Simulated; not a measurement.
# PdMg, a composed functional: a self-consistent calculation at fixed positions

Program: an electronic-structure code (development build), plane waves with its own PAW datasets. The cell matches entry 1522945 of the Crystallography Open Database, at 0.992 times its volume per atom.

## Input

Lengths are in Å, energies in eV and positions fractional. Keys for the starting density, mixing and convergence are left out.

```yaml
crystal:
  lattice:
    - [3.111752, 0.0, 0.0]
    - [0.0, 3.111752, 0.0]
    - [0.0, 0.0, 3.111752]
  atoms:
    - { symbol: Pd, position: [0.5, 0.5, 0.5] }
    - { symbol: Mg, position: [0.0, 0.0, 0.0] }
kpoints:
  mp_grid: { grid: [6, 6, 6], shift: [0.5, 0.5, 0.5] }
magnetization:
  spin_polarized: false
scf:
  occupations: { method: methfessel_paxton, width: 0.012 }
  lower_state_search: "off"
hamiltonian:
  pseudopotentials: { kind: paw }
  xc: { exchange: { slater: 0.71, pbe: 0.29 }, correlation: vwn5 }
basis:
  ecutwfc: 420
```

## Result

- Free energy: -8810.4778 eV per cell, -4405.2389 eV per atom (its zero depends on the PAW datasets)
- Energy extrapolated to zero smearing: -8810.4778 eV per cell
- Valence electrons: 28
- k-points at the start of the run: 10
- Spin: not polarised

Electrons near each atom are the smooth valence density's integral over a sphere (radii in Å: Pd 1.40, Mg 1.40). The spheres may overlap, only waves up to 11 Å⁻¹ are summed, and the values aren't ionic charges.

| Atom | Electrons |
|---|---|
| Pd 1 | 17.37 |
| Mg 2 | 9.34 |

Long-wave Fourier components of the smooth valence density, as its integral over the cell times exp(-iG·r), in electrons:

| h k l | d, Å | Re | Im |
|---|---|---|---|
| 0 0 1 | 3.112 | -4.77 | 0.00 |
| 0 1 0 | 3.112 | -4.77 | 0.00 |
| 1 0 0 | 3.112 | -4.77 | 0.00 |
| 0 1 1 | 2.200 | 14.5 | 0.00 |
| 0 1 -1 | 2.200 | 14.5 | 0.00 |
| 1 0 1 | 2.200 | 14.5 | 0.00 |
| 1 0 -1 | 2.200 | 14.5 | 0.00 |
| 1 1 0 | 2.200 | 14.5 | 0.00 |
| 1 -1 0 | 2.200 | 14.5 | 0.00 |
| 1 1 1 | 1.797 | -0.82 | 0.00 |
| 1 1 -1 | 1.797 | -0.82 | 0.00 |
| 1 -1 1 | 1.797 | -0.82 | 0.00 |
| 1 -1 -1 | 1.797 | -0.82 | 0.00 |
| 0 0 2 | 1.556 | 9.34 | 0.00 |

This state isn't known to be the ground state.
